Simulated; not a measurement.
# P4O10, PBE: a self-consistent calculation at fixed positions

Program: an electronic-structure code (development build), plane waves with its own PAW datasets. The cell is strained, with displaced atoms. It was generated, and needn't be a real material.

## Input

Lengths are in Å, energies in eV and positions fractional. Keys for the starting density, mixing and convergence are left out.

```yaml
crystal:
  lattice:
    - [-0.008427, 4.087256, 2.658777]
    - [0.012534, -4.096148, 2.672482]
    - [8.219507, -0.016624, -2.659266]
  atoms:
    - { symbol: P, position: [0.361455, 0.055435, 0.352655] }
    - { symbol: P, position: [0.623056, 0.975262, 0.645567] }
    - { symbol: P, position: [0.74839, 0.894496, 0.160915] }
    - { symbol: P, position: [0.779017, 0.58106, 0.856917] }
    - { symbol: O, position: [0.520948, 0.390485, 0.373091] }
    - { symbol: O, position: [0.981058, 0.140567, 0.605334] }
    - { symbol: O, position: [0.857162, 0.1809, 0.09771] }
    - { symbol: O, position: [0.095743, 0.740938, 0.876848] }
    - { symbol: O, position: [0.492019, 0.85707, 0.223785] }
    - { symbol: O, position: [0.587076, 0.235546, 0.772524] }
    - { symbol: O, position: [0.976424, 0.862753, 0.26325] }
    - { symbol: O, position: [0.558646, 0.635712, 0.723169] }
    - { symbol: O, position: [0.357041, 0.846336, 0.497677] }
    - { symbol: O, position: [0.604644, 0.624461, 0.004349] }
kpoints:
  mp_grid: { grid: [4, 4, 3], shift: [0.5, 0.5, 0.5] }
magnetization:
  spin_polarized: false
scf:
  occupations: { method: cold, width: 0.2014 }
  lower_state_search: "off"
hamiltonian:
  pseudopotentials: { kind: paw }
  xc: pbe
basis:
  ecutwfc: 420
```

## Result

- Free energy: -8692.9435 eV per cell, -620.9245 eV per atom (its zero depends on the PAW datasets)
- Energy extrapolated to zero smearing: -8692.9435 eV per cell
- Valence electrons: 80
- k-points at the start of the run: 24
- Spin: not polarised

Electrons near each atom are the smooth valence density's integral over a sphere (radii in Å: P 1.39, O 0.95). The spheres may overlap, only waves up to 11 Å⁻¹ are summed, and the values aren't ionic charges.

| Atom | Electrons |
|---|---|
| P 1 | 7.69 |
| P 2 | 7.66 |
| P 3 | 11.57 |
| P 4 | 9.82 |
| O 5 | 5.81 |
| O 6 | 5.57 |
| O 7 | 5.87 |
| O 8 | 5.97 |
| O 9 | 6.13 |
| O 10 | 6.04 |
| O 11 | 6.18 |
| O 12 | 5.87 |
| O 13 | 5.97 |
| O 14 | 6.00 |

Long-wave Fourier components of the smooth valence density, as its integral over the cell times exp(-iG·r), in electrons:

| h k l | d, Å | Re | Im |
|---|---|---|---|
| 0 0 1 | 8.222 | 0.55 | -0.37 |
| 0 1 0 | 4.321 | 8.93 | 9.99 |
| 0 1 -1 | 4.312 | -9.46 | 15.1 |
| 1 0 -1 | 4.306 | 7.83 | 11.1 |
| 1 0 0 | 4.303 | -11.8 | 11.9 |
| 0 0 2 | 4.111 | -9.28 | -0.83 |
| 1 -1 0 | 4.092 | 2.81 | 0.41 |
| 1 -1 -1 | 3.671 | -0.94 | 1.83 |
| 1 -1 1 | 3.656 | 4.07 | -1.58 |
| 0 1 1 | 3.473 | -3.88 | -3.19 |
| 1 0 -2 | 3.462 | -4.81 | -0.05 |
| 0 1 -2 | 3.459 | 1.77 | 9.72 |
| 1 0 1 | 3.457 | 3.44 | 8.45 |
| 1 -1 -2 | 2.907 | -23.9 | 5.13 |

This state isn't known to be the ground state.
